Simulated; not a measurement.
# Bi8O5B, r2SCAN: a self-consistent calculation at fixed positions

Program: an electronic-structure code (development build), plane waves with its own PAW datasets. The system is an isolated atom, molecule or cluster in a periodic box.

## Input

Lengths are in Å, energies in eV and positions fractional. Keys for the starting density, mixing and convergence are left out.

```yaml
crystal:
  lattice:
    - [14.213597, 0.0, 0.0]
    - [0.0, 14.044424, 0.0]
    - [0.0, 0.0, 14.68831]
  atoms:
    - { symbol: Bi, position: [0.45913926, 0.343171944, 0.320982131] }
    - { symbol: Bi, position: [0.69171392, 0.363545959, 0.458779794] }
    - { symbol: O, position: [0.517588593, 0.307039429, 0.49707133] }
    - { symbol: Bi, position: [0.464766987, 0.607182558, 0.29357986] }
    - { symbol: Bi, position: [0.305898753, 0.379469672, 0.577974949] }
    - { symbol: Bi, position: [0.696615011, 0.63477529, 0.42697326] }
    - { symbol: B, position: [0.50066245, 0.50696182, 0.495395395] }
    - { symbol: O, position: [0.524546258, 0.574752522, 0.453778078] }
    - { symbol: O, position: [0.514927789, 0.426912816, 0.47864596] }
    - { symbol: O, position: [0.451091928, 0.51455518, 0.579244709] }
    - { symbol: Bi, position: [0.537339709, 0.397533516, 0.70642014] }
    - { symbol: Bi, position: [0.303384989, 0.648052119, 0.54799605] }
    - { symbol: O, position: [0.517981351, 0.692960571, 0.43999529] }
    - { symbol: Bi, position: [0.542327094, 0.672164703, 0.670906252] }
kpoints:
  mp_grid: { grid: [1, 1, 1], shift: [0.0, 0.0, 0.0] }
magnetization:
  spin_polarized: false
scf:
  occupations: { method: gaussian, width: 0.0135 }
  lower_state_search: "off"
hamiltonian:
  pseudopotentials: { kind: paw }
  xc: r2scan
total_charge: -1
basis:
  ecutwfc: 500
```

## Result

- Free energy: -102261.6029 eV per cell, -7304.4002 eV per atom (its zero depends on the PAW datasets)
- Energy extrapolated to zero smearing: -102261.5977 eV per cell
- Valence electrons: 154
- k-points at the start of the run: 1
- Spin: not polarised

Electrons near each atom are the smooth valence density's integral over a sphere (radii in Å: Bi 1.40, O 0.95, B 1.15). The spheres may overlap, only waves up to 11 Å⁻¹ are summed, and the values aren't ionic charges.

| Atom | Electrons |
|---|---|
| Bi 1 | 12.58 |
| Bi 2 | 12.57 |
| O 3 | 5.35 |
| Bi 4 | 12.58 |
| Bi 5 | 12.58 |
| Bi 6 | 12.57 |
| B 7 | 7.26 |
| O 8 | 6.01 |
| O 9 | 6.02 |
| O 10 | 5.69 |
| Bi 11 | 12.57 |
| Bi 12 | 12.59 |
| O 13 | 5.38 |
| Bi 14 | 12.58 |

Long-wave Fourier components of the smooth valence density, as its integral over the cell times exp(-iG·r), in electrons:

| h k l | d, Å | Re | Im |
|---|---|---|---|
| 0 0 1 | 14.688 | -106 | -1.24 |
| 1 0 0 | 14.214 | -109 | 1.19 |
| 0 1 0 | 14.044 | -99.9 | 3.38 |
| 1 0 1 | 10.214 | 76.3 | 0.57 |
| 1 0 -1 | 10.214 | 59.6 | -3.67 |
| 0 1 1 | 10.151 | 69.1 | -2.21 |
| 0 1 -1 | 10.151 | 68.6 | -2.81 |
| 1 1 0 | 9.990 | 70.1 | -1.50 |
| 1 -1 0 | 9.990 | 71.6 | 1.92 |
| 1 1 1 | 8.261 | -49.9 | 1.20 |
| 1 1 -1 | 8.261 | -40.9 | 1.29 |
| 1 -1 1 | 8.261 | -50.6 | -2.75 |
| 1 -1 -1 | 8.261 | -36.0 | 1.17 |
| 0 0 2 | 7.344 | 25.2 | 1.86 |

This state isn't known to be the ground state.
